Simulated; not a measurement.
# Cu2Ga2S4, a composed functional: a self-consistent calculation at fixed positions

Program: an electronic-structure code (development build), plane waves with its own PAW datasets. The cell is strained, with displaced atoms. It was generated, and needn't be a real material.

## Input

Lengths are in Å, energies in eV and positions fractional. Keys for the starting density, mixing and convergence are left out.

```yaml
crystal:
  lattice:
    - [0.043631, 5.386199, -0.04081]
    - [5.402211, 0.043631, -0.027974]
    - [2.750318, 2.754883, -5.291119]
  atoms:
    - { symbol: Cu, position: [0.997917, 0.032525, 0.978679] }
    - { symbol: Cu, position: [0.723503, 0.220205, 0.514488] }
    - { symbol: Ga, position: [0.499963, 0.509431, 0.989247] }
    - { symbol: Ga, position: [0.231552, 0.724717, 0.512828] }
    - { symbol: S, position: [0.36951, 0.398652, 0.733977] }
    - { symbol: S, position: [0.614019, 0.104885, 0.27736] }
    - { symbol: S, position: [0.874402, 0.861108, 0.732649] }
    - { symbol: S, position: [0.081765, 0.640415, 0.257787] }
kpoints:
  mp_grid: { grid: [4, 4, 4], shift: [0.0, 0.0, 0.0] }
magnetization:
  spin_polarized: false
scf:
  occupations: { method: tetrahedron }
  lower_state_search: "off"
hamiltonian:
  pseudopotentials: { kind: paw }
  xc:
    exchange: { pbe: { weight: 1.0, kappa: 0.962, mu: 0.1136 } }
    correlation: pbe
basis:
  ecutwfc: 420
```

## Result

- Free energy: -24150.4705 eV per cell, -3018.8088 eV per atom (its zero depends on the PAW datasets)
- Valence electrons: 88
- k-points at the start of the run: 36
- Spin: not polarised

Electrons near each atom are the smooth valence density's integral over a sphere (radii in Å: Cu 1.40, Ga 1.40, S 1.32). The spheres may overlap, only waves up to 11 Å⁻¹ are summed, and the values aren't ionic charges.

| Atom | Electrons |
|---|---|
| Cu 1 | 18.65 |
| Cu 2 | 18.83 |
| Ga 3 | 12.09 |
| Ga 4 | 12.53 |
| S 5 | 5.55 |
| S 6 | 5.41 |
| S 7 | 5.52 |
| S 8 | 5.34 |

Long-wave Fourier components of the smooth valence density, as the integral over the cell of the density times exp(-iG·r), in electrons:

| h k l | d, Å | Re | Im |
|---|---|---|---|
| 0 0 1 | 5.256 | -2.05 | 5.49 |
| 0 1 1 | 4.824 | 4.79 | 3.54 |
| 1 0 1 | 4.822 | 7.89 | -5.09 |
| 0 1 0 | 4.785 | 7.10 | -7.20 |
| 1 0 0 | 4.764 | 5.10 | 6.67 |
| 1 1 1 | 3.845 | 0.76 | -7.09 |
| 1 -1 0 | 3.783 | -0.22 | 4.07 |
| 1 1 2 | 3.130 | 48.6 | -5.60 |
| 1 1 0 | 3.077 | 45.2 | 15.0 |
| 1 -1 1 | 3.076 | 45.5 | 14.0 |
| 1 -1 -1 | 3.066 | 48.6 | -7.95 |
| 1 0 2 | 2.958 | 4.04 | 7.66 |
| 0 1 2 | 2.954 | 6.24 | -5.65 |
| 0 1 -1 | 2.926 | 2.78 | 2.46 |

This state isn't known to be the ground state.
